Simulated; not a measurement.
# Sn2Zr6Fe, PBE0: a self-consistent calculation at fixed positions

Program: an electronic-structure code (development build), plane waves with its own PAW datasets. The cell is a known structure type with other elements put in, at an estimated volume. It was generated, and needn't be a real material.

## Input

Lengths are in Å, energies in eV and positions fractional. Keys for the starting density, mixing and convergence are left out.

```yaml
crystal:
  lattice:
    - [7.653471, 0.0, 0.0]
    - [-3.826735, 6.628104, 0.0]
    - [0.0, 0.0, 3.580341]
  atoms:
    - { symbol: Sn, position: [0.3333, 0.6667, 0.5] }
    - { symbol: Sn, position: [0.6667, 0.3333, 0.5] }
    - { symbol: Zr, position: [0.5961, 0.0, 0.0] }
    - { symbol: Zr, position: [0.4039, 0.4039, 0.0] }
    - { symbol: Zr, position: [0.0, 0.5961, 0.0] }
    - { symbol: Zr, position: [0.2428, 0.0, 0.5] }
    - { symbol: Zr, position: [0.7572, 0.7572, 0.5] }
    - { symbol: Zr, position: [0.0, 0.2428, 0.5] }
    - { symbol: Fe, position: [0.0, 0.0, 0.0] }
kpoints:
  mp_grid: { grid: [2, 2, 3], shift: [0, 0, 0] }
magnetization:
  spin_polarized: false
scf:
  occupations: { method: fermi_dirac }
hamiltonian:
  pseudopotentials: { kind: paw }
  xc: pbe0
basis:
  ecutwfc: 420
```

## Result

The hybrid ran on the mesh above. Its free energy and density were then corrected to a 3×3×5 mesh, by adding the change that a PBE run showed between the two meshes.

- Free energy: -41651.0847 eV per cell, -4627.8983 eV per atom (its zero depends on the PAW datasets)
- Valence electrons: 116
- k-points at the start of the run: 6
- Spin: not polarised

Electrons near each atom are the smooth valence density's integral over a sphere (radii in Å: Sn 1.40, Zr 1.40, Fe 1.40). The spheres may overlap, only waves up to 11 Å⁻¹ are summed, and the values aren't ionic charges.

| Atom | Electrons |
|---|---|
| Sn 1 | 12.66 |
| Sn 2 | 12.66 |
| Zr 3 | 10.00 |
| Zr 4 | 10.00 |
| Zr 5 | 10.00 |
| Zr 6 | 10.10 |
| Zr 7 | 10.10 |
| Zr 8 | 10.10 |
| Fe 9 | 16.16 |

Long-wave Fourier components of the smooth valence density, as its integral over the cell times exp(-iG·r), in electrons:

| h k l | d, Å | Re | Im |
|---|---|---|---|
| 1 0 0 | 6.628 | 7.12 | 0.00 |
| 0 1 0 | 6.628 | 7.12 | 0.00 |
| 1 -1 0 | 6.628 | 7.11 | 0.00 |
| 1 1 0 | 3.827 | 16.1 | 1.27 |
| 2 -1 0 | 3.827 | 16.1 | -1.27 |
| 1 -2 0 | 3.827 | 16.1 | 1.27 |
| 0 0 1 | 3.580 | -6.15 | 0.00 |
| 2 0 0 | 3.314 | 7.88 | 0.00 |
| 0 2 0 | 3.314 | 7.88 | 0.00 |
| 2 -2 0 | 3.314 | 7.90 | 0.00 |
| 0 1 1 | 3.150 | 9.63 | 0.00 |
| 0 1 -1 | 3.150 | 9.63 | 0.00 |
| 1 0 1 | 3.150 | 9.63 | 0.00 |
| 1 0 -1 | 3.150 | 9.63 | 0.00 |

This state isn't known to be the ground state.
